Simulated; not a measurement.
# Sr6Ga2N6Cl, PBE: a self-consistent calculation at fixed positions

Program: an electronic-structure code (development build), plane waves with its own PAW datasets. The cell is a crystal's, with a point defect. It was generated, and needn't be a real material.

## Input

Lengths are in Å, energies in eV and positions fractional. Keys for the starting density, mixing and convergence are left out.

```yaml
crystal:
  lattice:
    - [7.8201, -0.046884, -0.08206]
    - [-3.950653, 6.737524, -0.076033]
    - [-0.058537, -0.096424, 5.652327]
  atoms:
    - { symbol: Sr, position: [0.37584, 0.272792, 0.270372] }
    - { symbol: Sr, position: [0.046475, 0.361249, 0.700241] }
    - { symbol: Sr, position: [0.723936, 0.082231, 0.233124] }
    - { symbol: Sr, position: [0.631637, 0.70575, 0.750047] }
    - { symbol: Sr, position: [0.925161, 0.652598, 0.238715] }
    - { symbol: Sr, position: [0.293114, 0.928453, 0.743116] }
    - { symbol: Ga, position: [0.342442, 0.66873, 0.235726] }
    - { symbol: Ga, position: [0.695306, 0.375245, 0.750927] }
    - { symbol: "N", position: [0.143316, 0.436789, 0.250483] }
    - { symbol: "N", position: [0.693358, 0.111584, 0.729874] }
    - { symbol: "N", position: [0.604553, 0.676709, 0.292046] }
    - { symbol: "N", position: [0.901854, 0.598238, 0.730495] }
    - { symbol: "N", position: [0.321449, 0.885221, 0.240943] }
    - { symbol: "N", position: [0.40305, 0.32727, 0.729346] }
    - { symbol: Cl, position: [0.036759, 0.042971, 0.043347] }
kpoints:
  mp_grid: { grid: [3, 3, 3], shift: [0.5, 0.5, 0.5] }
magnetization:
  spin_polarized: false
scf:
  occupations: { method: fermi_dirac }
  lower_state_search: "off"
hamiltonian:
  pseudopotentials: { kind: paw }
  xc: pbe
basis:
  ecutwfc: 420
```

## Result

- Free energy: -32222.4235 eV per cell, -2148.1616 eV per atom (its zero depends on the PAW datasets)
- Energy extrapolated to zero smearing: -32222.2910 eV per cell
- Valence electrons: 123
- k-points at the start of the run: 14
- Spin: not polarised

Electrons near each atom are the smooth valence density's integral over a sphere (radii in Å: Sr 1.40, Ga 1.40, N 1.02, Cl 1.28). The spheres may overlap, only waves up to 11 Å⁻¹ are summed, and the values aren't ionic charges.

| Atom | Electrons |
|---|---|
| Sr 1 | 8.12 |
| Sr 2 | 8.15 |
| Sr 3 | 8.07 |
| Sr 4 | 8.11 |
| Sr 5 | 8.07 |
| Sr 6 | 8.05 |
| Ga 7 | 13.45 |
| Ga 8 | 13.07 |
| N 9 | 4.86 |
| N 10 | 4.66 |
| N 11 | 4.65 |
| N 12 | 4.93 |
| N 13 | 4.80 |
| N 14 | 4.61 |
| Cl 15 | 6.33 |

Long-wave Fourier components of the smooth valence density, as its integral over the cell times exp(-iG·r), in electrons:

| h k l | d, Å | Re | Im |
|---|---|---|---|
| 1 -1 0 | 6.793 | -8.30 | -1.11 |
| 1 0 0 | 6.719 | -8.89 | 1.01 |
| 0 1 0 | 6.711 | -12.6 | 1.07 |
| 0 0 1 | 5.649 | 1.72 | -1.70 |
| 1 0 -1 | 4.402 | 24.7 | -2.52 |
| 0 1 -1 | 4.397 | -10.1 | 5.72 |
| 1 -1 -1 | 4.345 | -15.1 | 1.90 |
| 1 -1 1 | 4.341 | 21.7 | -2.33 |
| 1 0 1 | 4.250 | -15.7 | 0.54 |
| 0 1 1 | 4.250 | 23.7 | -2.77 |
| 2 -1 0 | 3.909 | 1.73 | -0.96 |
| 1 -2 0 | 3.904 | -0.27 | 2.88 |
| 1 1 0 | 3.862 | 2.46 | -6.33 |
| 2 -2 0 | 3.397 | -10.2 | -3.54 |

This state isn't known to be the ground state.
